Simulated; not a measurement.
# Dy2N2, a composed functional: a self-consistent calculation at fixed positions

Program: an electronic-structure code (development build), plane waves with its own PAW datasets. The cell is strained, with displaced atoms. It was generated, and needn't be a real material.

## Input

Lengths are in Å, energies in eV and positions fractional. Keys for the starting density, mixing and convergence are left out.

```yaml
crystal:
  lattice:
    - [-2.507368, -0.087976, 2.5126]
    - [2.368038, -0.01545, 2.37327]
    - [0.072525, 5.258363, -0.103426]
  atoms:
    - { symbol: Dy, position: [0.049072, 0.048685, 0.053465] }
    - { symbol: Dy, position: [0.453182, 0.507115, 0.4978] }
    - { symbol: "N", position: [0.001775, 0.019512, 0.482928] }
    - { symbol: "N", position: [0.471949, 0.502805, 0.006794] }
kpoints:
  mp_grid: { grid: [5, 5, 4], shift: [0.0, 0.5, 0.0] }
magnetization:
  spin_polarized: false
scf:
  occupations: { method: methfessel_paxton, width: 0.1629 }
  lower_state_search: "off"
hamiltonian:
  pseudopotentials: { kind: paw }
  xc:
    exchange: { pbe: { weight: 1.0, kappa: 0.615, mu: 0.1453 } }
    correlation: pbe
basis:
  ecutwfc: 420
```

## Result

- Free energy: -21772.1758 eV per cell, -5443.0439 eV per atom (its zero depends on the PAW datasets)
- Energy extrapolated to zero smearing: -21772.1448 eV per cell
- Valence electrons: 50
- k-points at the start of the run: 51
- Spin: not polarised

Electrons near each atom are the smooth valence density's integral over a sphere (radii in Å: Dy 1.40, N 1.02). The spheres may overlap, only waves up to 11 Å⁻¹ are summed, and the values aren't ionic charges.

| Atom | Electrons |
|---|---|
| Dy 1 | 18.12 |
| Dy 2 | 18.00 |
| N 3 | 4.75 |
| N 4 | 4.72 |

Long-wave Fourier components of the smooth valence density, as its integral over the cell times exp(-iG·r), in electrons:

| h k l | d, Å | Re | Im |
|---|---|---|---|
| 0 0 1 | 5.253 | -0.90 | -6.47 |
| 1 0 0 | 3.547 | 0.02 | -9.13 |
| 0 1 0 | 3.353 | -0.64 | -3.91 |
| 1 0 -1 | 3.008 | 18.0 | 3.52 |
| 1 0 1 | 2.876 | 14.8 | -4.42 |
| 0 1 -1 | 2.837 | 17.8 | 0.33 |
| 0 1 1 | 2.815 | 15.2 | -7.36 |
| 0 0 2 | 2.627 | 26.4 | -6.36 |
| 1 1 0 | 2.438 | 24.5 | -3.42 |
| 1 -1 0 | 2.434 | 26.1 | 4.35 |
| 1 1 -1 | 2.246 | -0.12 | -3.83 |
| 1 -1 -1 | 2.232 | -0.13 | 0.68 |
| 1 -1 1 | 2.186 | 0.05 | -6.61 |
| 1 1 1 | 2.179 | -3.69 | -9.82 |

This state isn't known to be the ground state.
